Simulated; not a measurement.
# EuReO6Ba2, a composed functional: a self-consistent calculation at fixed positions

Program: an electronic-structure code (development build), plane waves with its own PAW datasets. The cell is strained, with displaced atoms. It was generated, and needn't be a real material. It carries a charge of -2 e.

## Input

Lengths are in Å, energies in eV and positions fractional. Keys for the starting density, mixing and convergence are left out.

```yaml
crystal:
  lattice:
    - [0.04188, 4.278222, 4.281688]
    - [4.219744, 0.014234, 4.309334]
    - [4.335884, 4.422008, -0.101905]
  atoms:
    - { symbol: Eu, position: [0.506126, 0.508138, 0.480727] }
    - { symbol: Re, position: [0.018996, 0.001424, 0.996906] }
    - { symbol: O, position: [0.749328, 0.262611, 0.254793] }
    - { symbol: O, position: [0.25922, 0.750417, 0.250255] }
    - { symbol: O, position: [0.237783, 0.768545, 0.734462] }
    - { symbol: O, position: [0.747384, 0.24785, 0.757942] }
    - { symbol: O, position: [0.243576, 0.247191, 0.760292] }
    - { symbol: O, position: [0.766144, 0.736589, 0.244591] }
    - { symbol: Ba, position: [0.264466, 0.262938, 0.239968] }
    - { symbol: Ba, position: [0.741093, 0.738141, 0.767484] }
kpoints:
  mp_grid: { grid: [4, 4, 4], shift: [0.0, 0.5, 0.0] }
magnetization:
  spin_polarized: false
scf:
  occupations: { method: fermi_dirac, width: 0.0249 }
  lower_state_search: "off"
hamiltonian:
  pseudopotentials: { kind: paw }
  xc: { exchange: { pbe: 0.19, slater: 0.81 }, correlation: pbe }
total_charge: -2
basis:
  ecutwfc: 420
```

## Result

- Free energy: -33937.7020 eV per cell, -3393.7702 eV per atom (its zero depends on the PAW datasets)
- Energy extrapolated to zero smearing: -33937.6414 eV per cell
- Valence electrons: 90
- k-points at the start of the run: 32
- Spin: not polarised

Electrons near each atom are the smooth valence density's integral over a sphere (radii in Å: Eu 1.40, Re 1.40, O 0.95, Ba 1.40). The spheres may overlap, only waves up to 11 Å⁻¹ are summed, and the values aren't ionic charges.

| Atom | Electrons |
|---|---|
| Eu 1 | 15.61 |
| Re 2 | 13.75 |
| O 3 | 5.65 |
| O 4 | 5.64 |
| O 5 | 5.61 |
| O 6 | 5.57 |
| O 7 | 5.62 |
| O 8 | 5.60 |
| Ba 9 | 7.39 |
| Ba 10 | 7.40 |

Long-wave Fourier components of the smooth valence density, as the integral over the cell of the density times exp(-iG·r), in electrons:

| h k l | d, Å | Re | Im |
|---|---|---|---|
| 0 0 1 | 5.121 | -0.33 | -1.44 |
| 1 1 1 | 4.965 | -2.16 | -1.65 |
| 0 1 0 | 4.939 | -2.73 | 0.54 |
| 1 0 0 | 4.900 | -1.91 | -0.83 |
| 1 1 0 | 4.345 | 22.8 | -3.27 |
| 1 0 1 | 4.339 | 22.6 | 1.20 |
| 0 1 1 | 4.254 | 22.7 | 2.12 |
| 0 1 -1 | 3.116 | 16.2 | -3.91 |
| 1 1 2 | 3.095 | 16.4 | 0.68 |
| 1 0 -1 | 3.065 | 15.9 | -2.55 |
| 2 1 1 | 3.026 | 15.5 | -1.41 |
| 1 2 1 | 3.015 | 15.7 | -1.21 |
| 1 -1 0 | 2.984 | 15.4 | -2.59 |
| 1 0 2 | 2.665 | -2.96 | -2.48 |

This state isn't known to be the ground state. Spin polarisation was switched off, and a magnetic state may lie much lower.
